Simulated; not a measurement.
# B2Ba2Si2, a composed functional: a self-consistent calculation at fixed positions

Program: an electronic-structure code (development build), plane waves with its own PAW datasets. The cell is a known structure type with other elements put in, at an estimated volume. It was generated, and needn't be a real material.

## Input

Lengths are in Å, energies in eV and positions fractional. Keys for the starting density, mixing and convergence are left out.

```yaml
crystal:
  lattice:
    - [4.375412, 0.0, 0.0]
    - [0.0, 4.375412, 0.0]
    - [0.0, 0.0, 7.469521]
  atoms:
    - { symbol: B, position: [0.0, 0.0, 0.0] }
    - { symbol: B, position: [0.5, 0.5, 0.0] }
    - { symbol: Ba, position: [0.5, 0.0, 0.661] }
    - { symbol: Ba, position: [0.0, 0.5, 0.339] }
    - { symbol: Si, position: [0.5, 0.0, 0.206] }
    - { symbol: Si, position: [0.0, 0.5, 0.794] }
kpoints:
  mp_grid: { grid: [4, 4, 3], shift: [0.0, 0.0, 0.0] }
magnetization:
  spin_polarized: false
scf:
  occupations: { method: fermi_dirac }
  lower_state_search: "off"
hamiltonian:
  pseudopotentials: { kind: paw }
  xc:
    exchange: { pbe: { weight: 1.0, kappa: 1.169, mu: 0.2523 } }
    correlation: { pbe: { weight: 1.0, beta: 0.0585 } }
basis:
  ecutwfc: 420
```

## Result

- Free energy: -13586.7366 eV per cell, -2264.4561 eV per atom (its zero depends on the PAW datasets)
- Energy extrapolated to zero smearing: -13586.6443 eV per cell
- Valence electrons: 34
- k-points at the start of the run: 12
- Spin: not polarised

Electrons near each atom are the smooth valence density's integral over a sphere (radii in Å: B 1.15, Ba 1.40, Si 1.40). The spheres may overlap, only waves up to 11 Å⁻¹ are summed, and the values aren't ionic charges.

| Atom | Electrons |
|---|---|
| B 1 | 2.14 |
| B 2 | 2.14 |
| Ba 3 | 7.44 |
| Ba 4 | 7.44 |
| Si 5 | 3.03 |
| Si 6 | 3.03 |

Long-wave Fourier components of the smooth valence density, as its integral over the cell times exp(-iG·r), in electrons:

| h k l | d, Å | Re | Im |
|---|---|---|---|
| 0 0 1 | 7.470 | -1.46 | 0.00 |
| 0 1 1 | 3.775 | 0.00 | 4.73 |
| 0 1 -1 | 3.775 | 0.00 | -4.73 |
| 1 0 1 | 3.775 | 0.00 | -4.73 |
| 1 0 -1 | 3.775 | 0.00 | 4.73 |
| 0 0 2 | 3.735 | -3.94 | 0.00 |
| 1 1 0 | 3.094 | -6.81 | 0.00 |
| 1 -1 0 | 3.094 | -6.81 | 0.00 |
| 1 1 1 | 2.858 | 5.32 | 0.00 |
| 1 1 -1 | 2.858 | 5.32 | 0.00 |
| 1 -1 1 | 2.858 | 5.32 | 0.00 |
| 1 -1 -1 | 2.858 | 5.32 | 0.00 |
| 0 1 2 | 2.841 | 0.00 | -6.30 |
| 0 1 -2 | 2.841 | 0.00 | 6.30 |

This state isn't known to be the ground state.
